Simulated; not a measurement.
# PrCuGa3NiN2C2S2, r2SCAN: a self-consistent calculation at fixed positions

Program: an electronic-structure code (development build), plane waves with its own PAW datasets. The cell is a stack of two films. It was generated, and needn't be a real material.

## Input

Lengths are in Å, energies in eV and positions fractional. Keys for the starting density, mixing and convergence are left out.

```yaml
crystal:
  lattice:
    - [3.830314, -0.092584, -0.023352]
    - [-2.044126, 5.457419, -0.040344]
    - [-0.059848, -0.095707, 10.266734]
  atoms:
    - { symbol: Pr, position: [0.448961, 0.344713, 0.209255] }
    - { symbol: Cu, position: [0.13067, 0.689734, 0.377464] }
    - { symbol: Ga, position: [0.1535, 0.780792, 0.106739] }
    - { symbol: Ga, position: [0.715952, 0.933348, 0.338567] }
    - { symbol: Ga, position: [0.789649, 0.041743, 0.049511] }
    - { symbol: Ni, position: [0.409134, 0.052429, 0.704892] }
    - { symbol: "N", position: [0.240285, 0.738359, 0.595635] }
    - { symbol: "N", position: [0.563459, 0.394938, 0.782397] }
    - { symbol: C, position: [0.09194, 0.505253, 0.585303] }
    - { symbol: C, position: [0.663323, 0.607654, 0.816093] }
    - { symbol: S, position: [0.955532, 0.246926, 0.55897] }
    - { symbol: S, position: [0.76985, 0.937759, 0.839075] }
kpoints:
  mp_grid: { grid: [5, 4, 2], shift: [0.5, 0.0, 0.5] }
magnetization:
  spin_polarized: false
scf:
  occupations: { method: fermi_dirac, width: 0.0818 }
  lower_state_search: standard
hamiltonian:
  pseudopotentials: { kind: paw }
  xc: r2scan
basis:
  ecutwfc: 500
```

## Result

- Free energy: -33874.5952 eV per cell, -2822.8829 eV per atom (its zero depends on the PAW datasets)
- Energy extrapolated to zero smearing: -33874.4363 eV per cell
- Valence electrons: 119
- k-points at the start of the run: 20
- Spin: not polarised

Electrons near each atom are the smooth valence density's integral over a sphere (radii in Å: Pr 1.40, Cu 1.40, Ga 1.40, Ni 1.38, N 1.02, C 1.06, S 1.32). The spheres may overlap, only waves up to 11 Å⁻¹ are summed, and the values aren't ionic charges.

| Atom | Electrons |
|---|---|
| Pr 1 | 10.39 |
| Cu 2 | 18.59 |
| Ga 3 | 12.06 |
| Ga 4 | 12.09 |
| Ga 5 | 12.36 |
| Ni 6 | 17.72 |
| N 7 | 5.18 |
| N 8 | 5.25 |
| C 9 | 5.00 |
| C 10 | 4.53 |
| S 11 | 6.17 |
| S 12 | 5.57 |

Long-wave Fourier components of the smooth valence density, as its integral over the cell times exp(-iG·r), in electrons:

| h k l | d, Å | Re | Im |
|---|---|---|---|
| 0 0 1 | 10.265 | -7.03 | -10.2 |
| 0 1 0 | 5.406 | 21.9 | 16.8 |
| 0 0 2 | 5.132 | -16.3 | -5.52 |
| 0 1 -1 | 4.822 | -8.11 | -13.5 |
| 0 1 1 | 4.745 | 25.7 | -0.41 |
| 0 1 -2 | 3.759 | 13.3 | 15.4 |
| 0 1 2 | 3.687 | -18.7 | -0.75 |
| 1 -1 0 | 3.663 | -24.4 | -5.50 |
| 1 0 0 | 3.554 | -0.94 | -7.80 |
| 1 -1 -1 | 3.456 | 5.75 | 0.64 |
| 1 -1 1 | 3.444 | 25.1 | 1.98 |
| 0 0 3 | 3.422 | 19.9 | -28.2 |
| 1 0 -1 | 3.377 | -3.89 | 30.7 |
| 1 0 1 | 3.340 | -3.30 | -3.83 |

This state isn't known to be the ground state.
